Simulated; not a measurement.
# Eu4Ga4Sn4, PBE: a self-consistent calculation at fixed positions

Program: an electronic-structure code (development build), plane waves with its own PAW datasets. The cell is strained, with displaced atoms. It was generated, and needn't be a real material.

## Input

Lengths are in Å, energies in eV and positions fractional. Keys for the starting density, mixing and convergence are left out.

```yaml
crystal:
  lattice:
    - [4.574782, -0.04934, 0.041148]
    - [-2.330121, 3.975596, 0.023048]
    - [0.164318, 0.201144, 18.140964]
  atoms:
    - { symbol: Eu, position: [0.031964, 0.986146, 0.001582] }
    - { symbol: Eu, position: [0.94279, 0.994192, 0.502684] }
    - { symbol: Eu, position: [0.010443, 0.043129, 0.257752] }
    - { symbol: Eu, position: [0.031492, 0.008893, 0.750537] }
    - { symbol: Ga, position: [0.688846, 0.340895, 0.153491] }
    - { symbol: Ga, position: [0.342543, 0.671302, 0.670101] }
    - { symbol: Ga, position: [0.666117, 0.334024, 0.328386] }
    - { symbol: Ga, position: [0.359409, 0.681551, 0.846556] }
    - { symbol: Sn, position: [0.337386, 0.682435, 0.114341] }
    - { symbol: Sn, position: [0.617128, 0.278156, 0.619787] }
    - { symbol: Sn, position: [0.384471, 0.725792, 0.382549] }
    - { symbol: Sn, position: [0.628194, 0.294198, 0.879657] }
kpoints:
  mp_grid: { grid: [5, 5, 1], shift: [0.5, 0.5, 0.0] }
magnetization:
  spin_polarized: false
scf:
  occupations: { method: fermi_dirac }
  lower_state_search: "off"
hamiltonian:
  pseudopotentials: { kind: paw }
  xc: pbe
basis:
  ecutwfc: 420
```

## Result

- Free energy: -74274.0327 eV per cell, -6189.5027 eV per atom (its zero depends on the PAW datasets)
- Energy extrapolated to zero smearing: -74272.2586 eV per cell
- Valence electrons: 176
- k-points at the start of the run: 13
- Spin: not polarised

Electrons near each atom are the smooth valence density's integral over a sphere (radii in Å: Eu 1.40, Ga 1.40, Sn 1.40). The spheres may overlap, only waves up to 11 Å⁻¹ are summed, and the values aren't ionic charges.

| Atom | Electrons |
|---|---|
| Eu 1 | 14.69 |
| Eu 2 | 14.68 |
| Eu 3 | 14.79 |
| Eu 4 | 14.81 |
| Ga 5 | 11.99 |
| Ga 6 | 12.04 |
| Ga 7 | 12.07 |
| Ga 8 | 12.04 |
| Sn 9 | 12.35 |
| Sn 10 | 12.35 |
| Sn 11 | 12.34 |
| Sn 12 | 12.38 |

Long-wave Fourier components of the smooth valence density, as its integral over the cell times exp(-iG·r), in electrons:

| h k l | d, Å | Re | Im |
|---|---|---|---|
| 0 0 1 | 18.135 | 1.78 | 0.61 |
| 0 0 2 | 9.068 | -17.6 | 0.74 |
| 0 0 3 | 6.045 | 3.15 | -0.66 |
| 0 0 4 | 4.534 | -16.6 | -5.17 |
| 1 -1 0 | 3.996 | 3.77 | 1.65 |
| 0 1 0 | 3.950 | 16.5 | -2.00 |
| 1 0 0 | 3.921 | -2.54 | -0.66 |
| 1 -1 1 | 3.906 | -5.34 | -5.07 |
| 1 -1 -1 | 3.898 | 2.12 | -8.78 |
| 0 1 1 | 3.877 | -11.3 | 3.18 |
| 1 0 1 | 3.854 | 12.9 | -10.7 |
| 0 1 -1 | 3.841 | 3.31 | -1.74 |
| 1 0 -1 | 3.811 | -10.6 | -2.67 |
| 1 -1 2 | 3.663 | 4.73 | 2.49 |

This state isn't known to be the ground state.
